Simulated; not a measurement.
# CsClSc, a composed functional: a self-consistent calculation at fixed positions

Program: an electronic-structure code (development build), plane waves with its own PAW datasets. The system is an isolated atom, molecule or cluster in a periodic box.

## Input

Lengths are in Å, energies in eV and positions fractional. Keys for the starting density, mixing and convergence are left out.

```yaml
crystal:
  lattice:
    - [14.892536, 0.0, 0.0]
    - [0.0, 12.379516, 0.0]
    - [0.0, 0.0, 15.72305]
  atoms:
    - { symbol: Cs, position: [0.396461347, 0.47694231, 0.375519693] }
    - { symbol: Cl, position: [0.603538653, 0.485951456, 0.485756284] }
    - { symbol: Sc, position: [0.527973817, 0.52305769, 0.624480307] }
kpoints:
  mp_grid: { grid: [1, 1, 1], shift: [0.0, 0.0, 0.0] }
magnetization:
  spin_polarized: false
scf:
  occupations: { method: cold, width: 0.0132 }
  lower_state_search: "off"
hamiltonian:
  pseudopotentials: { kind: paw }
  xc: { exchange: { rpbe: 0.9, pbe: 0.1 }, correlation: pbe }
basis:
  ecutwfc: 420
```

## Result

- Free energy: -8901.6879 eV per cell, -2967.2293 eV per atom (its zero depends on the PAW datasets)
- Energy extrapolated to zero smearing: -8901.6865 eV per cell
- Valence electrons: 27
- k-points at the start of the run: 1
- Spin: not polarised

Electrons near each atom are the smooth valence density's integral over a sphere (radii in Å: Cs 1.40, Cl 1.28, Sc 1.40). The spheres may overlap, only waves up to 11 Å⁻¹ are summed, and the values aren't ionic charges.

| Atom | Electrons |
|---|---|
| Cs 1 | 6.67 |
| Cl 2 | 6.20 |
| Sc 3 | 9.28 |

Long-wave Fourier components of the smooth valence density, as its integral over the cell times exp(-iG·r), in electrons:

| h k l | d, Å | Re | Im |
|---|---|---|---|
| 0 0 1 | 15.723 | -20.6 | 1.27 |
| 1 0 0 | 14.893 | -22.7 | 1.16 |
| 0 1 0 | 12.380 | -25.3 | -0.23 |
| 1 0 1 | 10.812 | 13.0 | -4.44 |
| 1 0 -1 | 10.812 | 21.3 | 0.37 |
| 0 1 1 | 9.726 | 17.5 | -0.92 |
| 0 1 -1 | 9.726 | 21.2 | 1.52 |
| 1 1 0 | 9.520 | 20.7 | -1.33 |
| 1 -1 0 | 9.520 | 21.8 | -1.12 |
| 1 1 1 | 8.143 | -10.4 | 4.50 |
| 1 1 -1 | 8.143 | -21.4 | -0.55 |
| 1 -1 1 | 8.143 | -14.1 | 4.09 |
| 1 -1 -1 | 8.143 | -18.7 | 0.01 |
| 0 0 2 | 7.862 | 6.67 | -1.57 |

This state isn't known to be the ground state.
